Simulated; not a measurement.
# GeAs2O6, a composed functional: a self-consistent calculation at fixed positions

Program: an electronic-structure code (development build), plane waves with its own PAW datasets. The cell is a known structure type with other elements put in, at an estimated volume. It was generated, and needn't be a real material.

## Input

Lengths are in Å, energies in eV and positions fractional. Keys for the starting density, mixing and convergence are left out.

```yaml
crystal:
  lattice:
    - [4.718615, 0.0, 0.0]
    - [-2.359307, 4.086442, 0.0]
    - [0.0, 0.0, 4.756837]
  atoms:
    - { symbol: Ge, position: [0.0, 0.0, 0.0] }
    - { symbol: As, position: [0.3333, 0.6667, 0.5] }
    - { symbol: As, position: [0.6667, 0.3333, 0.5] }
    - { symbol: O, position: [0.6243, 0.0, 0.2913] }
    - { symbol: O, position: [0.0, 0.6243, 0.2913] }
    - { symbol: O, position: [0.3757, 0.3757, 0.2913] }
    - { symbol: O, position: [0.0, 0.3757, 0.7087] }
    - { symbol: O, position: [0.3757, 0.0, 0.7087] }
    - { symbol: O, position: [0.6243, 0.6243, 0.7087] }
kpoints:
  mp_grid: { grid: [5, 5, 4], shift: [0.0, 0.0, 0.0] }
magnetization:
  spin_polarized: false
scf:
  occupations: { method: fermi_dirac }
  lower_state_search: "off"
hamiltonian:
  pseudopotentials: { kind: paw }
  xc:
    exchange: { pbe: { weight: 1.0, kappa: 1.255, mu: 0.217 } }
    correlation: pbe
basis:
  ecutwfc: 420
```

## Result

- Free energy: -17420.5858 eV per cell, -1935.6206 eV per atom (its zero depends on the PAW datasets)
- Energy extrapolated to zero smearing: -17420.5858 eV per cell
- Valence electrons: 80
- k-points at the start of the run: 33
- Spin: not polarised

Electrons near each atom are the smooth valence density's integral over a sphere (radii in Å: Ge 1.40, As 1.40, O 0.95). The spheres may overlap, only waves up to 11 Å⁻¹ are summed, and the values aren't ionic charges.

| Atom | Electrons |
|---|---|
| Ge 1 | 12.64 |
| As 2 | 17.11 |
| As 3 | 17.11 |
| O 4 | 5.90 |
| O 5 | 5.90 |
| O 6 | 5.90 |
| O 7 | 5.90 |
| O 8 | 5.90 |
| O 9 | 5.90 |

Long-wave Fourier components of the smooth valence density, as its integral over the cell times exp(-iG·r), in electrons:

| h k l | d, Å | Re | Im |
|---|---|---|---|
| 0 0 1 | 4.757 | -21.1 | 0.00 |
| 1 0 0 | 4.086 | -4.79 | 0.00 |
| 0 1 0 | 4.086 | -4.79 | 0.00 |
| 1 -1 0 | 4.086 | -4.80 | 0.00 |
| 0 1 1 | 3.100 | 20.7 | 0.00 |
| 0 1 -1 | 3.100 | 20.7 | 0.00 |
| 1 0 1 | 3.100 | 20.7 | 0.00 |
| 1 0 -1 | 3.100 | 20.7 | 0.00 |
| 1 -1 1 | 3.100 | 20.7 | 0.00 |
| 1 -1 -1 | 3.100 | 20.7 | 0.00 |
| 0 0 2 | 2.378 | 5.75 | 0.00 |
| 1 1 0 | 2.359 | 14.4 | 0.00 |
| 2 -1 0 | 2.359 | 14.4 | 0.00 |
| 1 -2 0 | 2.359 | 14.4 | 0.00 |

This state isn't known to be the ground state.
